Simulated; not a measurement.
# Ca2Ti2O6, PBE +U: a self-consistent calculation at fixed positions

Program: an electronic-structure code (development build), plane waves with its own PAW datasets. The cell matches entry 1011211 of the Crystallography Open Database, at 0.986 times its volume per atom.

## Input

Lengths are in Å, energies in eV and positions fractional. Keys for the starting density, mixing and convergence are left out.

```yaml
crystal:
  lattice:
    - [3.77748245, 0.0, 3.77748245]
    - [0.0, 3.77748245, 0.0]
    - [3.77748245, 0.0, -3.77748245]
  atoms:
    - { symbol: Ca, position: [0.0, 0.0, 0.0] }
    - { symbol: Ca, position: [0.5, 0.0, 0.5] }
    - { symbol: Ti, position: [0.0, 0.5, 0.5] }
    - { symbol: Ti, position: [0.5, 0.5, 0.0] }
    - { symbol: O, position: [0.25, 0.5, 0.25] }
    - { symbol: O, position: [0.75, 0.5, 0.75] }
    - { symbol: O, position: [0.25, 0.5, 0.75] }
    - { symbol: O, position: [0.75, 0.5, 0.25] }
    - { symbol: O, position: [0.0, 0.0, 0.5] }
    - { symbol: O, position: [0.5, 0.0, 0.0] }
kpoints:
  mp_grid: { grid: [4, 5, 4], shift: [0.0, 0.0, 0.0] }
magnetization:
  spin_polarized: true
scf:
  occupations: { method: fermi_dirac, width: 0.1392 }
hamiltonian:
  pseudopotentials: { kind: paw }
  xc: pbe
  hubbard:
    projectors: all-electron-ortho-atomic
    sites: [{ species: Ti, l: d, u_eff: 6.11 }]
basis:
  ecutwfc: 420
```

## Result

- Free energy: -12042.5229 eV per cell, -1204.2523 eV per atom (its zero depends on the PAW datasets)
- Energy extrapolated to zero smearing: -12042.5229 eV per cell
- Valence electrons: 80
- k-points at the start of the run: 18
- Spin: collinear, with every site's spin moment under 0.01 μB

Electrons near each atom are the smooth valence density's integral over a sphere (radii in Å: Ca 1.40, Ti 1.40, O 0.95). The spheres may overlap, only waves up to 11 Å⁻¹ are summed, and the values aren't ionic charges.

| Atom | Electrons |
|---|---|
| Ca 1 | 8.42 |
| Ca 2 | 8.42 |
| Ti 3 | 12.61 |
| Ti 4 | 12.61 |
| O 5 | 5.84 |
| O 6 | 5.84 |
| O 7 | 5.84 |
| O 8 | 5.84 |
| O 9 | 5.84 |
| O 10 | 5.84 |

Long-wave Fourier components of the smooth valence density, as its integral over the cell times exp(-iG·r), in electrons:

| h k l | d, Å | Re | Im |
|---|---|---|---|
| 0 1 0 | 3.777 | -13.5 | 0.00 |
| 1 0 1 | 3.777 | -13.5 | 0.00 |
| 1 0 -1 | 3.777 | -13.5 | 0.00 |
| 0 0 2 | 2.671 | 14.6 | 0.00 |
| 1 1 1 | 2.671 | 14.6 | 0.00 |
| 1 1 -1 | 2.671 | 14.6 | 0.00 |
| 1 -1 1 | 2.671 | 14.6 | 0.00 |
| 1 -1 -1 | 2.671 | 14.6 | 0.00 |
| 2 0 0 | 2.671 | 14.6 | 0.00 |
| 0 1 2 | 2.181 | 18.2 | 0.00 |
| 0 1 -2 | 2.181 | 18.2 | 0.00 |
| 2 1 0 | 2.181 | 18.2 | 0.00 |
| 2 -1 0 | 2.181 | 18.2 | 0.00 |
| 0 2 0 | 1.889 | 32.3 | 0.00 |

This state isn't known to be the ground state.
